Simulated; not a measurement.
# Al2LuGe2S, a composed functional: a self-consistent calculation at fixed positions

Program: an electronic-structure code (development build), plane waves with its own PAW datasets. The cell is a crystal's, with a point defect. It was generated, and needn't be a real material.

## Input

Lengths are in Å, energies in eV and positions fractional. Keys for the starting density, mixing and convergence are left out.

```yaml
crystal:
  lattice:
    - [4.527066, 0.007215, -0.013562]
    - [-2.257285, 3.881218, 0.039175]
    - [-0.021566, 0.05948, 7.138208]
  atoms:
    - { symbol: Al, position: [0.299814, 0.66595, 0.646047] }
    - { symbol: Al, position: [0.674969, 0.317281, 0.359282] }
    - { symbol: Lu, position: [0.02177, 0.019784, 0.989191] }
    - { symbol: Ge, position: [0.360181, 0.689952, 0.245151] }
    - { symbol: Ge, position: [0.69498, 0.340441, 0.741793] }
    - { symbol: S, position: [0.845813, 0.929828, 0.471259] }
kpoints:
  mp_grid: { grid: [5, 5, 3], shift: [0.0, 0.0, 0.5] }
magnetization:
  spin_polarized: false
scf:
  occupations: { method: gaussian, width: 0.2615 }
  lower_state_search: "off"
hamiltonian:
  pseudopotentials: { kind: paw }
  xc: { exchange: { b88: 0.56, rpbe: 0.44 }, correlation: lda }
total_charge: 1
basis:
  ecutwfc: 420
```

## Result

- Free energy: -25555.9817 eV per cell, -4259.3303 eV per atom (its zero depends on the PAW datasets)
- Energy extrapolated to zero smearing: -25555.9196 eV per cell
- Valence electrons: 64
- k-points at the start of the run: 38
- Spin: not polarised

Electrons near each atom are the smooth valence density's integral over a sphere (radii in Å: Al 1.40, Lu 1.40, Ge 1.40, S 1.32). The spheres may overlap, only waves up to 11 Å⁻¹ are summed, and the values aren't ionic charges.

| Atom | Electrons |
|---|---|
| Al 1 | 1.92 |
| Al 2 | 2.00 |
| Lu 3 | 22.61 |
| Ge 4 | 12.93 |
| Ge 5 | 12.97 |
| S 6 | 5.38 |

Long-wave Fourier components of the smooth valence density, as its integral over the cell times exp(-iG·r), in electrons:

| h k l | d, Å | Re | Im |
|---|---|---|---|
| 0 0 1 | 7.137 | 14.7 | 0.69 |
| 1 0 0 | 3.917 | 9.65 | 2.32 |
| 1 -1 0 | 3.906 | 9.12 | 2.50 |
| 0 1 0 | 3.884 | 11.6 | 0.00 |
| 0 0 2 | 3.569 | 0.04 | 2.03 |
| 1 -1 -1 | 3.446 | -0.36 | -0.41 |
| 1 0 1 | 3.438 | 0.49 | -1.74 |
| 0 1 1 | 3.436 | 33.7 | -3.97 |
| 1 0 -1 | 3.429 | 32.7 | -9.94 |
| 1 -1 1 | 3.407 | 33.0 | -1.70 |
| 0 1 -1 | 3.388 | -1.89 | -1.64 |
| 1 -1 -2 | 2.653 | 27.6 | -3.58 |
| 0 1 2 | 2.650 | 25.6 | 1.62 |
| 1 0 2 | 2.642 | 25.2 | 1.40 |

This state isn't known to be the ground state.
